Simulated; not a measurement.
# EuReF6Ba2, PBEsol: a self-consistent calculation at fixed positions

Program: an electronic-structure code (development build), plane waves with its own PAW datasets. The cell is a known structure type with other elements put in, then strained and with its atoms displaced. It was generated, and needn't be a real material.

## Input

Lengths are in Å, energies in eV and positions fractional. Keys for the starting density, mixing and convergence are left out.

```yaml
crystal:
  lattice:
    - [0.030516, 4.192942, 4.251007]
    - [4.366999, -0.144478, 4.426002]
    - [4.242036, 4.242974, -0.019515]
  atoms:
    - { symbol: Eu, position: [0.504524, 0.498504, 0.49017] }
    - { symbol: Re, position: [0.993961, 0.997814, 0.002006] }
    - { symbol: F, position: [0.744202, 0.243185, 0.258125] }
    - { symbol: F, position: [0.249724, 0.750039, 0.246926] }
    - { symbol: F, position: [0.243821, 0.745855, 0.758483] }
    - { symbol: F, position: [0.756947, 0.242252, 0.744671] }
    - { symbol: F, position: [0.250256, 0.255947, 0.749983] }
    - { symbol: F, position: [0.745743, 0.748441, 0.250966] }
    - { symbol: Ba, position: [0.259251, 0.252908, 0.246827] }
    - { symbol: Ba, position: [0.74471, 0.749893, 0.75698] }
kpoints:
  mp_grid: { grid: [4, 4, 4], shift: [0.5, 0.5, 0.5] }
magnetization:
  spin_polarized: false
scf:
  occupations: { method: fermi_dirac }
  lower_state_search: "off"
hamiltonian:
  pseudopotentials: { kind: paw }
  xc: pbesol
basis:
  ecutwfc: 420
```

## Result

- Free energy: -35927.1302 eV per cell, -3592.7130 eV per atom (its zero depends on the PAW datasets)
- Energy extrapolated to zero smearing: -35926.6285 eV per cell
- Valence electrons: 94
- k-points at the start of the run: 32
- Spin: not polarised

Electrons near each atom are the smooth valence density's integral over a sphere (radii in Å: Eu 1.40, Re 1.40, F 0.96, Ba 1.40). The spheres may overlap, only waves up to 11 Å⁻¹ are summed, and the values aren't ionic charges.

| Atom | Electrons |
|---|---|
| Eu 1 | 15.39 |
| Re 2 | 13.73 |
| F 3 | 6.74 |
| F 4 | 6.73 |
| F 5 | 6.72 |
| F 6 | 6.73 |
| F 7 | 6.71 |
| F 8 | 6.73 |
| Ba 9 | 7.38 |
| Ba 10 | 7.38 |

Long-wave Fourier components of the smooth valence density, as its integral over the cell times exp(-iG·r), in electrons:

| h k l | d, Å | Re | Im |
|---|---|---|---|
| 0 1 0 | 5.146 | -1.48 | 0.04 |
| 0 0 1 | 4.951 | -1.17 | -0.98 |
| 1 1 1 | 4.922 | -1.64 | -0.12 |
| 1 0 0 | 4.877 | -1.97 | 0.82 |
| 1 1 0 | 4.343 | 24.8 | 1.53 |
| 0 1 1 | 4.287 | 24.7 | 1.78 |
| 1 0 1 | 4.286 | 24.8 | 0.86 |
| 0 1 -1 | 3.121 | 15.0 | 0.81 |
| 1 2 1 | 3.106 | 14.9 | 0.86 |
| 1 -1 0 | 3.063 | 14.5 | 0.56 |
| 1 1 2 | 3.000 | 14.0 | 0.60 |
| 1 0 -1 | 2.998 | 13.9 | -2.12 |
| 2 1 1 | 2.985 | 13.8 | 0.90 |
| 1 2 0 | 2.677 | -0.09 | 0.59 |

This state isn't known to be the ground state.
